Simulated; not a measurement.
# Ti2O4, PBE +U with spin-orbit coupling: a self-consistent calculation at fixed positions

Program: an electronic-structure code (development build), plane waves with its own PAW datasets. The cell is strained, with displaced atoms. It was generated, and needn't be a real material.

## Input

Lengths are in Å, energies in eV and positions fractional. Keys for the starting density, mixing and convergence are left out.

```yaml
crystal:
  lattice:
    - [-1.84248177, 1.86934934, 4.67636133]
    - [1.9062935, -1.93120138, 4.72630971]
    - [1.8276972, 1.91641681, -4.70094606]
  atoms:
    - { symbol: Ti, position: [0.03488255, 0.00284958, 0.04584121], spin: 1, spin_axis: [0.33874, 0.35518, -0.87126] }
    - { symbol: Ti, position: [0.75104244, 0.25878686, 0.50756622], spin: 1, spin_axis: [0.33874, 0.35518, -0.87126] }
    - { symbol: O, position: [0.16990253, 0.17337081, 0.99446709] }
    - { symbol: O, position: [0.92131721, 0.40844551, 0.48835336] }
    - { symbol: O, position: [0.5624269, 0.0682455, 0.49347407] }
    - { symbol: O, position: [0.80904312, 0.81853407, 0.98196977] }
kpoints:
  mp_grid: { grid: [5, 5, 7], shift: [0.0, 0.5, 0.5] }
magnetization:
  noncollinear: true
  spin_orbit: true
scf:
  occupations: { method: gaussian, width: 0.1439 }
hamiltonian:
  pseudopotentials: { kind: paw_fr }
  xc: pbe
  hubbard:
    projectors: all-electron-ortho-atomic
    sites: [{ species: Ti, l: d, u_eff: 6.03 }]
basis:
  ecutwfc: 420
```

## Result

- Free energy: -7261.3998 eV per cell, -1210.2333 eV per atom (its zero depends on the PAW datasets)
- Energy extrapolated to zero smearing: -7261.3998 eV per cell
- Valence electrons: 48
- k-points at the start of the run: 175
- Spin: spinor wavefunctions, with every site's spin moment under 0.01 μB

Electrons near each atom are the smooth valence density's integral over a sphere (radii in Å: Ti 1.40, O 0.95). The spheres may overlap, only waves up to 11 Å⁻¹ are summed, and the values aren't ionic charges.

| Atom | Electrons |
|---|---|
| Ti 1 | 13.37 |
| Ti 2 | 13.30 |
| O 3 | 5.96 |
| O 4 | 6.09 |
| O 5 | 5.97 |
| O 6 | 6.04 |

Eigenvalues of the Hubbard occupation matrices (spin and orbital together):

- Ti 1 3d: 0.10 0.10 0.18 0.18 0.19 0.19 0.26 0.26 0.35 0.35
- Ti 2 3d: 0.09 0.09 0.18 0.18 0.20 0.20 0.24 0.24 0.36 0.36

Long-wave Fourier components of the smooth valence density, as its integral over the cell times exp(-iG·r), in electrons:

| h k l | d, Å | Re | Im |
|---|---|---|---|
| 1 1 -1 | 4.701 | 0.00 | 0.90 |
| 0 1 -1 | 3.527 | 12.4 | 14.5 |
| 1 0 0 | 3.496 | 11.7 | 10.7 |
| 0 1 0 | 3.486 | 12.2 | -12.7 |
| 1 0 -1 | 3.454 | 12.7 | -11.4 |
| 1 -1 0 | 2.668 | -0.11 | -1.10 |
| 0 0 1 | 2.648 | -0.28 | -1.42 |
| 1 2 -2 | 2.429 | -2.88 | 3.90 |
| 1 2 -1 | 2.417 | -0.25 | -1.89 |
| 2 1 -1 | 2.399 | -2.83 | 0.08 |
| 2 1 -2 | 2.385 | -1.49 | -1.05 |
| 2 2 -2 | 2.350 | 7.00 | 0.04 |
| 0 2 -1 | 2.340 | 2.89 | 0.82 |
| 1 1 0 | 2.308 | 2.26 | -2.66 |

This state isn't known to be the ground state.
